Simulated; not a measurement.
# Tb2H2O8, a composed functional: a self-consistent calculation at fixed positions

Program: an electronic-structure code (development build), plane waves with its own PAW datasets. The cell is a known structure type with other elements put in, then strained and with its atoms displaced. It was generated, and needn't be a real material.

## Input

Lengths are in Å, energies in eV and positions fractional. Keys for the starting density, mixing and convergence are left out.

```yaml
crystal:
  lattice:
    - [-3.409362, 3.657717, 3.045991]
    - [3.644152, -3.515729, 3.151868]
    - [3.280255, 3.386622, -2.883997]
  atoms:
    - { symbol: Tb, position: [0.007954, 0.999516, 0.997883] }
    - { symbol: Tb, position: [0.755126, 0.25748, 0.546594] }
    - { symbol: H, position: [0.493117, 0.468782, 0.990463] }
    - { symbol: H, position: [0.232222, 0.742826, 0.479263] }
    - { symbol: O, position: [0.527046, 0.322771, 0.190063] }
    - { symbol: O, position: [0.085655, 0.434864, 0.344737] }
    - { symbol: O, position: [0.160923, 0.347126, 0.842279] }
    - { symbol: O, position: [0.089903, 0.756039, 0.679212] }
    - { symbol: O, position: [0.256971, 0.934098, 0.317971] }
    - { symbol: O, position: [0.657763, 0.474802, 0.803119] }
    - { symbol: O, position: [0.615311, 0.918202, 0.687325] }
    - { symbol: O, position: [0.663807, 0.866602, 0.176025] }
kpoints:
  mp_grid: { grid: [4, 4, 4], shift: [0.0, 0.5, 0.5] }
magnetization:
  spin_polarized: false
scf:
  occupations: { method: fermi_dirac }
  lower_state_search: "off"
hamiltonian:
  pseudopotentials: { kind: paw }
  xc: { exchange: pbe, correlation: pbe }
basis:
  ecutwfc: 420
```

## Result

- Free energy: -24436.2316 eV per cell, -2036.3526 eV per atom (its zero depends on the PAW datasets)
- Energy extrapolated to zero smearing: -24435.5988 eV per cell
- Valence electrons: 88
- k-points at the start of the run: 32
- Spin: not polarised

Electrons near each atom are the smooth valence density's integral over a sphere (radii in Å: Tb 1.40, H 0.66, O 0.95). The spheres may overlap, only waves up to 11 Å⁻¹ are summed, and the values aren't ionic charges.

| Atom | Electrons |
|---|---|
| Tb 1 | 16.84 |
| Tb 2 | 17.05 |
| H 3 | 0.42 |
| H 4 | 0.46 |
| O 5 | 5.34 |
| O 6 | 5.33 |
| O 7 | 5.39 |
| O 8 | 5.38 |
| O 9 | 5.39 |
| O 10 | 5.47 |
| O 11 | 5.39 |
| O 12 | 5.32 |

Long-wave Fourier components of the smooth valence density, as its integral over the cell times exp(-iG·r), in electrons:

| h k l | d, Å | Re | Im |
|---|---|---|---|
| 1 -1 0 | 5.029 | -2.64 | -1.18 |
| 0 0 1 | 4.833 | 0.12 | 4.76 |
| 0 1 0 | 4.793 | 11.3 | -12.4 |
| 1 0 0 | 4.757 | 11.5 | 11.5 |
| 0 1 -1 | 4.535 | 9.98 | 12.1 |
| 1 0 -1 | 4.436 | 15.5 | -13.1 |
| 1 -1 1 | 3.517 | 32.1 | -1.43 |
| 1 -1 -1 | 3.453 | 33.4 | 2.32 |
| 1 1 -1 | 3.089 | 0.60 | -3.94 |
| 1 -2 0 | 2.864 | 7.75 | -3.97 |
| 1 0 1 | 2.849 | 0.11 | -3.68 |
| 2 -1 0 | 2.840 | 2.81 | -3.99 |
| 0 1 1 | 2.839 | 8.72 | 2.09 |
| 1 -2 1 | 2.823 | 5.20 | 2.48 |

This state isn't known to be the ground state.
